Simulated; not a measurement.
# K4F10Sb2, a composed functional: a self-consistent calculation at fixed positions

Program: an electronic-structure code (development build), plane waves with its own PAW datasets. The cell is a slab in vacuum. It was generated, and needn't be a real material.

## Input

Lengths are in Å, energies in eV and positions fractional. Keys for the starting density, mixing and convergence are left out.

```yaml
crystal:
  lattice:
    - [7.469007, 0.0, 0.0]
    - [2.496856, -5.617191, 0.0]
    - [0.0, 0.0, 22.065582]
  atoms:
    - { symbol: K, position: [0.525165, 0.745341, 0.61447989] }
    - { symbol: K, position: [0.505466, 0.24837, 0.46719829] }
    - { symbol: F, position: [0.764902, 0.350932, 0.3870433] }
    - { symbol: F, position: [0.257345, 0.637455, 0.53148199] }
    - { symbol: F, position: [0.237667, 0.12628, 0.40421259] }
    - { symbol: F, position: [0.773093, 0.891829, 0.55102614] }
    - { symbol: F, position: [0.24044, 0.640795, 0.40923736] }
    - { symbol: F, position: [0.782651, 0.329514, 0.55111621] }
    - { symbol: F, position: [0.78482, 0.884957, 0.38521531] }
    - { symbol: F, position: [0.245776, 0.09388, 0.5263189] }
    - { symbol: F, position: [0.551873, 0.218507, 0.61422656] }
    - { symbol: F, position: [0.473417, 0.766995, 0.46861532] }
    - { symbol: K, position: [0.866698, 0.5711, 0.46863945] }
    - { symbol: K, position: [0.161244, 0.414135, 0.60973982] }
    - { symbol: Sb, position: [0.854285, 0.060731, 0.61478469] }
    - { symbol: Sb, position: [0.175187, 0.916355, 0.4657338] }
kpoints:
  mp_grid: { grid: [3, 3, 1], shift: [0.0, 0.0, 0.0] }
magnetization:
  spin_polarized: false
scf:
  occupations: { method: fermi_dirac }
  lower_state_search: "off"
hamiltonian:
  pseudopotentials: { kind: paw }
  xc: { exchange: { rpw86: 0.24, b88: 0.76 }, correlation: pbesol }
efield:
  axis: 3
  dipole_correction: true
basis:
  ecutwfc: 420
```

## Result

- Free energy: -27368.5903 eV per cell, -1710.5369 eV per atom (its zero depends on the PAW datasets)
- Energy extrapolated to zero smearing: -27368.3650 eV per cell
- Valence electrons: 136
- k-points at the start of the run: 5
- Spin: not polarised

Electrons near each atom are the smooth valence density's integral over a sphere (radii in Å: K 1.40, F 0.96, Sb 1.40). The spheres may overlap, only waves up to 11 Å⁻¹ are summed, and the values aren't ionic charges.

| Atom | Electrons |
|---|---|
| K 1 | 7.80 |
| K 2 | 7.82 |
| F 3 | 6.46 |
| F 4 | 6.71 |
| F 5 | 6.65 |
| F 6 | 6.72 |
| F 7 | 6.67 |
| F 8 | 6.69 |
| F 9 | 6.45 |
| F 10 | 6.77 |
| F 11 | 6.70 |
| F 12 | 6.72 |
| K 13 | 7.87 |
| K 14 | 7.85 |
| Sb 15 | 13.15 |
| Sb 16 | 13.38 |

Long-wave Fourier components of the smooth valence density, as the integral over the cell of the density times exp(-iG·r), in electrons:

| h k l | d, Å | Re | Im |
|---|---|---|---|
| 0 0 1 | 22.066 | -118 | 7.40 |
| 0 0 2 | 11.033 | 71.5 | -8.84 |
| 0 0 3 | 7.355 | -19.2 | 2.98 |
| 1 0 0 | 6.825 | -0.01 | 0.33 |
| 1 0 1 | 6.520 | -6.60 | 1.17 |
| 1 0 -1 | 6.520 | 7.21 | 4.85 |
| 1 0 2 | 5.804 | 11.1 | -8.40 |
| 1 0 -2 | 5.804 | -13.1 | -13.0 |
| 0 1 0 | 5.617 | 15.7 | 0.16 |
| 1 1 0 | 5.593 | 13.8 | 1.04 |
| 0 0 4 | 5.516 | -17.5 | 6.38 |
| 0 1 1 | 5.444 | -6.97 | 0.73 |
| 0 1 -1 | 5.444 | -19.5 | -4.83 |
| 1 1 1 | 5.421 | -19.3 | 2.83 |

This state isn't known to be the ground state.
